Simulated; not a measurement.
# Se8Lu4Cd2, a composed functional: a self-consistent calculation at fixed positions

Program: an electronic-structure code (development build), plane waves with its own PAW datasets. The cell is a slab in vacuum. It was generated, and needn't be a real material.

## Input

Lengths are in Å, energies in eV and positions fractional. Keys for the starting density, mixing and convergence are left out.

```yaml
crystal:
  lattice:
    - [8.036644, 0.0, 0.0]
    - [3.796283, -7.19766, 0.0]
    - [0.0, 0.0, 15.200048]
  atoms:
    - { symbol: Se, position: [0.660642, 0.695724, 0.38823] }
    - { symbol: Se, position: [0.986585, 0.522492, 0.161324] }
    - { symbol: Se, position: [0.49001, 0.522392, 0.161145] }
    - { symbol: Se, position: [0.495678, 0.01185, 0.160109] }
    - { symbol: Se, position: [0.661235, 0.184821, 0.38576] }
    - { symbol: Se, position: [0.985555, 0.01188, 0.160534] }
    - { symbol: Se, position: [0.149898, 0.701319, 0.393436] }
    - { symbol: Se, position: [0.151518, 0.205671, 0.389408] }
    - { symbol: Lu, position: [0.657888, 0.671688, 0.052293] }
    - { symbol: Lu, position: [0.663512, 0.169714, 0.056433] }
    - { symbol: Lu, position: [0.815602, 0.862016, 0.277785] }
    - { symbol: Lu, position: [0.160538, 0.677842, 0.052545] }
    - { symbol: Cd, position: [0.157063, 0.182177, 0.222224] }
    - { symbol: Cd, position: [0.498684, 0.516658, 0.332212] }
kpoints:
  mp_grid: { grid: [3, 3, 1], shift: [0.0, 0.0, 0.0] }
magnetization:
  spin_polarized: false
scf:
  occupations: { method: fermi_dirac }
  lower_state_search: "off"
hamiltonian:
  pseudopotentials: { kind: paw }
  xc: { exchange: { rpw86: 0.28, pbe: 0.72 }, correlation: pbe }
basis:
  ecutwfc: 420
```

## Result

- Free energy: -119376.9429 eV per cell, -8526.9245 eV per atom (its zero depends on the PAW datasets)
- Energy extrapolated to zero smearing: -119376.7309 eV per cell
- Valence electrons: 268
- k-points at the start of the run: 5
- Spin: not polarised

Electrons near each atom are the smooth valence density's integral over a sphere (radii in Å: Se 1.40, Lu 1.40, Cd 1.40). The spheres may overlap, only waves up to 11 Å⁻¹ are summed, and the values aren't ionic charges.

| Atom | Electrons |
|---|---|
| Se 1 | 14.87 |
| Se 2 | 15.06 |
| Se 3 | 15.08 |
| Se 4 | 15.10 |
| Se 5 | 14.84 |
| Se 6 | 15.12 |
| Se 7 | 14.76 |
| Se 8 | 14.65 |
| Lu 9 | 22.66 |
| Lu 10 | 22.67 |
| Lu 11 | 22.73 |
| Lu 12 | 22.64 |
| Cd 13 | 18.85 |
| Cd 14 | 18.86 |

Long-wave Fourier components of the smooth valence density, as its integral over the cell times exp(-iG·r), in electrons:

| h k l | d, Å | Re | Im |
|---|---|---|---|
| 0 0 1 | 15.200 | 43.4 | -178 |
| 0 0 2 | 7.600 | -10.1 | -20.9 |
| 0 1 0 | 7.198 | -4.86 | 25.7 |
| 1 0 0 | 7.109 | -9.72 | 27.2 |
| 1 1 0 | 6.924 | 9.69 | 23.9 |
| 0 1 1 | 6.505 | 8.27 | 9.33 |
| 0 1 -1 | 6.505 | -11.4 | 17.0 |
| 1 0 1 | 6.439 | 10.5 | 12.6 |
| 1 0 -1 | 6.439 | -17.8 | 11.5 |
| 1 1 1 | 6.301 | 14.4 | 12.0 |
| 1 1 -1 | 6.301 | -7.37 | 11.7 |
| 0 1 2 | 5.226 | -18.3 | 7.74 |
| 0 1 -2 | 5.226 | -18.8 | 21.6 |
| 1 0 2 | 5.191 | -15.6 | 1.00 |

This state isn't known to be the ground state.
